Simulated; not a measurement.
# Te4Au2Br2, a composed functional: a self-consistent calculation at fixed positions

Program: an electronic-structure code (development build), plane waves with its own PAW datasets. The cell is a known structure type with other elements put in, then strained and with its atoms displaced. It was generated, and needn't be a real material.

## Input

Lengths are in Å, energies in eV and positions fractional. Keys for the starting density, mixing and convergence are left out.

```yaml
crystal:
  lattice:
    - [4.135367, -0.0019, 0.012613]
    - [2.070488, -6.175963, -0.039854]
    - [-0.027526, -0.06825, -9.024486]
  atoms:
    - { symbol: Te, position: [0.579814, 0.771231, 0.937687] }
    - { symbol: Te, position: [0.42018, 0.203186, 0.457981] }
    - { symbol: Te, position: [0.355936, 0.260869, 0.051435] }
    - { symbol: Te, position: [0.615725, 0.753797, 0.582283] }
    - { symbol: Au, position: [0.043442, 0.857388, 0.755235] }
    - { symbol: Au, position: [0.860343, 0.176364, 0.263664] }
    - { symbol: Br, position: [0.831602, 0.303123, 0.749027] }
    - { symbol: Br, position: [0.160127, 0.692314, 0.265642] }
kpoints:
  mp_grid: { grid: [3, 2, 1], shift: [0, 0, 0] }
magnetization:
  spin_polarized: false
scf:
  occupations: { method: fermi_dirac }
hamiltonian:
  pseudopotentials: { kind: paw }
  xc:
    exchange: pbe
    correlation: pbe
    exx: { coeff: 0.241, omega: 0.225 }
basis:
  ecutwfc: 420
```

## Result

The hybrid ran on the mesh above. Its free energy and density were then corrected to a 5×3×2 mesh, by adding the change that a PBE run showed between the two meshes.

- Free energy: -59811.1525 eV per cell, -7476.3941 eV per atom (its zero depends on the PAW datasets)
- Valence electrons: 116
- k-points at the start of the run: 4
- Spin: not polarised

Electrons near each atom are the smooth valence density's integral over a sphere (radii in Å: Te 1.40, Au 1.40, Br 1.40). The spheres may overlap, only waves up to 11 Å⁻¹ are summed, and the values aren't ionic charges.

| Atom | Electrons |
|---|---|
| Te 1 | 13.95 |
| Te 2 | 14.00 |
| Te 3 | 13.86 |
| Te 4 | 13.99 |
| Au 5 | 17.97 |
| Au 6 | 17.85 |
| Br 7 | 6.06 |
| Br 8 | 6.01 |

Long-wave Fourier components of the smooth valence density, as the integral over the cell of the density times exp(-iG·r), in electrons:

| h k l | d, Å | Re | Im |
|---|---|---|---|
| 0 0 1 | 9.024 | -1.04 | 4.43 |
| 0 1 0 | 6.175 | 19.2 | -1.46 |
| 0 1 1 | 5.132 | -38.5 | 4.61 |
| 0 1 -1 | 5.060 | 31.9 | -1.59 |
| 0 0 2 | 4.512 | -4.40 | 1.41 |
| 1 1 0 | 3.922 | -0.39 | 3.38 |
| 1 0 0 | 3.920 | -8.30 | 5.77 |
| 0 1 2 | 3.669 | -7.41 | 1.15 |
| 0 1 -2 | 3.617 | -9.47 | -7.10 |
| 1 0 -1 | 3.610 | 2.52 | -6.37 |
| 1 1 -1 | 3.599 | -6.93 | 2.04 |
| 1 1 1 | 3.596 | 5.58 | -4.75 |
| 1 0 1 | 3.582 | -1.39 | -3.87 |
| 0 2 0 | 3.087 | -50.7 | 1.00 |

This state isn't known to be the ground state.
